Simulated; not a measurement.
# Cr4Sb8, PBE: a self-consistent calculation at fixed positions

Program: an electronic-structure code (development build), plane waves with its own PAW datasets. The cell is strained, with displaced atoms. It was generated, and needn't be a real material.

## Input

Lengths are in Å, energies in eV and positions fractional. Keys for the starting density, mixing and convergence are left out.

```yaml
crystal:
  lattice:
    - [6.092027, 0.037396, -0.052279]
    - [0.014272, 6.913843, 3.19907]
    - [-0.05675, -0.09752, 6.603041]
  atoms:
    - { symbol: Cr, position: [0.995111, 0.00013, 0.001756] }
    - { symbol: Cr, position: [0.995337, 0.002707, 0.496528] }
    - { symbol: Cr, position: [0.503852, 0.500839, 0.998405] }
    - { symbol: Cr, position: [0.499611, 0.494921, 0.50499] }
    - { symbol: Sb, position: [0.178862, 0.361812, 0.318162] }
    - { symbol: Sb, position: [0.174812, 0.364736, 0.812231] }
    - { symbol: Sb, position: [0.823275, 0.633974, 0.182227] }
    - { symbol: Sb, position: [0.825014, 0.634545, 0.678577] }
    - { symbol: Sb, position: [0.6798, 0.138588, 0.181223] }
    - { symbol: Sb, position: [0.669521, 0.141468, 0.676933] }
    - { symbol: Sb, position: [0.319802, 0.856663, 0.322372] }
    - { symbol: Sb, position: [0.326364, 0.870184, 0.811815] }
kpoints:
  mp_grid: { grid: [3, 3, 3], shift: [0.0, 0.5, 0.0] }
magnetization:
  spin_polarized: false
scf:
  occupations: { method: fermi_dirac }
  lower_state_search: "off"
hamiltonian:
  pseudopotentials: { kind: paw }
  xc: pbe
basis:
  ecutwfc: 420
```

## Result

- Free energy: -65383.3151 eV per cell, -5448.6096 eV per atom (its zero depends on the PAW datasets)
- Energy extrapolated to zero smearing: -65382.9829 eV per cell
- Valence electrons: 176
- k-points at the start of the run: 14
- Spin: not polarised

Electrons near each atom are the smooth valence density's integral over a sphere (radii in Å: Cr 1.40, Sb 1.40). The spheres may overlap, only waves up to 11 Å⁻¹ are summed, and the values aren't ionic charges.

| Atom | Electrons |
|---|---|
| Cr 1 | 13.21 |
| Cr 2 | 13.24 |
| Cr 3 | 13.22 |
| Cr 4 | 13.29 |
| Sb 5 | 13.12 |
| Sb 6 | 13.13 |
| Sb 7 | 13.12 |
| Sb 8 | 13.13 |
| Sb 9 | 13.13 |
| Sb 10 | 13.15 |
| Sb 11 | 13.10 |
| Sb 12 | 13.12 |

Long-wave Fourier components of the smooth valence density, as the integral over the cell of the density times exp(-iG·r), in electrons:

| h k l | d, Å | Re | Im |
|---|---|---|---|
| 0 1 0 | 6.960 | -0.73 | -1.24 |
| 1 0 0 | 6.091 | -0.16 | 0.79 |
| 0 0 1 | 6.033 | -1.79 | 0.37 |
| 0 1 1 | 5.897 | 0.56 | -0.11 |
| 1 1 0 | 4.611 | 19.7 | 0.31 |
| 1 -1 0 | 4.557 | 18.9 | -0.67 |
| 1 0 -1 | 4.331 | -0.37 | 2.66 |
| 1 -1 -1 | 4.258 | -0.30 | 0.81 |
| 1 0 1 | 4.243 | 1.01 | -0.40 |
| 1 1 1 | 4.216 | 0.46 | -2.16 |
| 0 1 -1 | 3.849 | -0.32 | 0.62 |
| 0 2 1 | 3.744 | 0.25 | 0.73 |
| 0 2 0 | 3.480 | 29.1 | 0.17 |
| 0 1 2 | 3.300 | -0.04 | 1.05 |

This state isn't known to be the ground state. Spin polarisation was switched off, and a magnetic state may lie much lower.
